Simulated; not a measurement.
# Cl3Fe2Hg, PBE: a self-consistent calculation at fixed positions

Program: an electronic-structure code (development build), plane waves with its own PAW datasets. The cell is a crystal's, with a point defect. It was generated, and needn't be a real material.

## Input

Lengths are in Å, energies in eV and positions fractional. Keys for the starting density, mixing and convergence are left out.

```yaml
crystal:
  lattice:
    - [-0.036381, 5.361936, -0.11334]
    - [5.471667, -0.036381, 0.167242]
    - [2.549591, 2.776667, -5.391201]
  atoms:
    - { symbol: Cl, position: [0.602672, 0.147304, 0.249162] }
    - { symbol: Cl, position: [0.862621, 0.858784, 0.742009] }
    - { symbol: Cl, position: [0.136194, 0.605997, 0.274454] }
    - { symbol: Fe, position: [0.756704, 0.266656, 0.498062] }
    - { symbol: Fe, position: [0.245203, 0.753898, 0.496185] }
    - { symbol: Hg, position: [0.004404, 0.997883, 0.006615] }
kpoints:
  mp_grid: { grid: [4, 4, 4], shift: [0.5, 0.0, 0.0] }
magnetization:
  spin_polarized: false
scf:
  occupations: { method: fermi_dirac }
  lower_state_search: "off"
hamiltonian:
  pseudopotentials: { kind: paw }
  xc: pbe
basis:
  ecutwfc: 420
```

## Result

- Free energy: -26008.9931 eV per cell, -4334.8322 eV per atom (its zero depends on the PAW datasets)
- Energy extrapolated to zero smearing: -26008.7655 eV per cell
- Valence electrons: 73
- k-points at the start of the run: 32
- Spin: not polarised

Electrons near each atom are the smooth valence density's integral over a sphere (radii in Å: Cl 1.28, Fe 1.40, Hg 1.40). The spheres may overlap, only waves up to 11 Å⁻¹ are summed, and the values aren't ionic charges.

| Atom | Electrons |
|---|---|
| Cl 1 | 6.27 |
| Cl 2 | 6.28 |
| Cl 3 | 6.33 |
| Fe 4 | 15.25 |
| Fe 5 | 15.53 |
| Hg 6 | 18.62 |

Long-wave Fourier components of the smooth valence density, as its integral over the cell times exp(-iG·r), in electrons:

| h k l | d, Å | Re | Im |
|---|---|---|---|
| 0 0 1 | 5.407 | -12.4 | -6.75 |
| 0 1 0 | 5.001 | 17.9 | 3.44 |
| 1 0 1 | 4.882 | 9.62 | 3.53 |
| 0 1 1 | 4.761 | 12.9 | 2.99 |
| 1 0 0 | 4.724 | 19.9 | 2.63 |
| 1 -1 0 | 3.848 | -14.9 | -2.68 |
| 1 1 1 | 3.804 | -6.11 | -1.09 |
| 1 -1 1 | 3.249 | 37.1 | 12.0 |
| 1 1 0 | 3.130 | 35.3 | 9.04 |
| 0 1 -1 | 3.097 | 17.4 | -2.80 |
| 1 1 2 | 3.092 | 36.0 | -12.6 |
| 1 0 2 | 3.050 | 13.2 | -3.12 |
| 1 -1 -1 | 3.032 | 36.1 | -9.59 |
| 1 0 -1 | 2.935 | 14.0 | -2.25 |

This state isn't known to be the ground state.
